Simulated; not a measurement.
# SnAuMg, PBE: a self-consistent calculation at fixed positions

Program: an electronic-structure code (development build), plane waves with its own PAW datasets. The cell matches entry 7209392 of the Crystallography Open Database, at 1.030 times its volume per atom.

## Input

Lengths are in Å, energies in eV and positions fractional. Keys for the starting density, mixing and convergence are left out.

```yaml
crystal:
  lattice:
    - [0.0, 3.237207, 3.237207]
    - [3.237207, 0.0, 3.237207]
    - [3.237207, 3.237207, 0.0]
  atoms:
    - { symbol: Sn, position: [0.0, 0.0, 0.0] }
    - { symbol: Au, position: [0.25, 0.25, 0.25] }
    - { symbol: Mg, position: [0.5, 0.5, 0.5] }
kpoints:
  mp_grid: { grid: [5, 5, 5], shift: [0.0, 0.0, 0.0] }
magnetization:
  spin_polarized: false
scf:
  occupations: { method: fermi_dirac, width: 0.0232 }
  lower_state_search: "off"
hamiltonian:
  pseudopotentials: { kind: paw }
  xc: pbe
basis:
  ecutwfc: 420
```

## Result

- Free energy: -21098.7343 eV per cell, -7032.9114 eV per atom (its zero depends on the PAW datasets)
- Energy extrapolated to zero smearing: -21098.7325 eV per cell
- Valence electrons: 43
- k-points at the start of the run: 10
- Spin: not polarised

Electrons near each atom are the smooth valence density's integral over a sphere (radii in Å: Sn 1.40, Au 1.40, Mg 1.40). The spheres may overlap, only waves up to 11 Å⁻¹ are summed, and the values aren't ionic charges.

| Atom | Electrons |
|---|---|
| Sn 1 | 12.29 |
| Au 2 | 17.99 |
| Mg 3 | 8.92 |

Long-wave Fourier components of the smooth valence density, as its integral over the cell times exp(-iG·r), in electrons:

| h k l | d, Å | Re | Im |
|---|---|---|---|
| 0 0 1 | 3.738 | 1.88 | -13.8 |
| 0 1 0 | 3.738 | 1.88 | -13.8 |
| 1 0 0 | 3.738 | 1.88 | -13.8 |
| 1 1 1 | 3.738 | 1.88 | 13.8 |
| 0 1 1 | 3.237 | 3.49 | 0.00 |
| 1 0 1 | 3.237 | 3.49 | 0.00 |
| 1 1 0 | 3.237 | 3.49 | 0.00 |
| 0 1 -1 | 2.289 | 20.9 | 0.00 |
| 1 0 -1 | 2.289 | 20.9 | 0.00 |
| 1 1 2 | 2.289 | 20.9 | 0.00 |
| 1 2 1 | 2.289 | 20.9 | 0.00 |
| 1 -1 0 | 2.289 | 20.9 | 0.00 |
| 2 1 1 | 2.289 | 20.9 | 0.00 |
| 1 2 2 | 1.952 | -0.62 | -6.64 |

This state isn't known to be the ground state.
